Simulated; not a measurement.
# Lu2B2Zn2, a composed functional: a self-consistent calculation at fixed positions

Program: an electronic-structure code (development build), plane waves with its own PAW datasets. The cell is a known structure type with other elements put in, at an estimated volume. It was generated, and needn't be a real material.

## Input

Lengths are in Å, energies in eV and positions fractional. Keys for the starting density, mixing and convergence are left out.

```yaml
crystal:
  lattice:
    - [1.922802, 3.330388, 0.0]
    - [-1.922802, 3.330388, 0.0]
    - [0.0, 0.0, 8.48803]
  atoms:
    - { symbol: Lu, position: [0.0, 0.0, 0.0] }
    - { symbol: Lu, position: [0.0, 0.0, 0.5] }
    - { symbol: B, position: [0.3333, 0.3334, 0.25] }
    - { symbol: B, position: [0.6666, 0.6667, 0.75] }
    - { symbol: Zn, position: [0.3333, 0.3334, 0.75] }
    - { symbol: Zn, position: [0.6666, 0.6667, 0.25] }
kpoints:
  mp_grid: { grid: [5, 5, 2], shift: [0.0, 0.0, 0.0] }
magnetization:
  spin_polarized: false
scf:
  occupations: { method: fermi_dirac }
  lower_state_search: "off"
hamiltonian:
  pseudopotentials: { kind: paw }
  xc: { exchange: rpbe, correlation: pbe }
basis:
  ecutwfc: 420
```

## Result

- Free energy: -36452.6567 eV per cell, -6075.4428 eV per atom (its zero depends on the PAW datasets)
- Energy extrapolated to zero smearing: -36452.5756 eV per cell
- Valence electrons: 80
- k-points at the start of the run: 18
- Spin: not polarised

Electrons near each atom are the smooth valence density's integral over a sphere (radii in Å: Lu 1.40, B 1.15, Zn 1.40). The spheres may overlap, only waves up to 11 Å⁻¹ are summed, and the values aren't ionic charges.

| Atom | Electrons |
|---|---|
| Lu 1 | 22.68 |
| Lu 2 | 22.68 |
| B 3 | 2.52 |
| B 4 | 2.52 |
| Zn 5 | 11.57 |
| Zn 6 | 11.57 |

Long-wave Fourier components of the smooth valence density, as its integral over the cell times exp(-iG·r), in electrons:

| h k l | d, Å | Re | Im |
|---|---|---|---|
| 0 0 2 | 4.244 | 16.4 | 0.00 |
| 0 1 0 | 3.330 | 25.7 | 0.00 |
| 1 0 0 | 3.330 | 25.7 | 0.00 |
| 1 1 0 | 3.330 | 25.7 | 0.00 |
| 0 1 1 | 3.100 | 12.3 | 0.00 |
| 0 1 -1 | 3.100 | -12.3 | 0.00 |
| 1 0 1 | 3.100 | 12.3 | 0.00 |
| 1 0 -1 | 3.100 | -12.3 | 0.00 |
| 1 1 1 | 3.100 | -12.3 | 0.00 |
| 1 1 -1 | 3.100 | 12.3 | 0.00 |
| 0 1 2 | 2.620 | 40.2 | 0.00 |
| 0 1 -2 | 2.620 | 40.2 | 0.00 |
| 1 0 2 | 2.620 | 40.2 | 0.00 |
| 1 0 -2 | 2.620 | 40.2 | 0.00 |

This state isn't known to be the ground state.
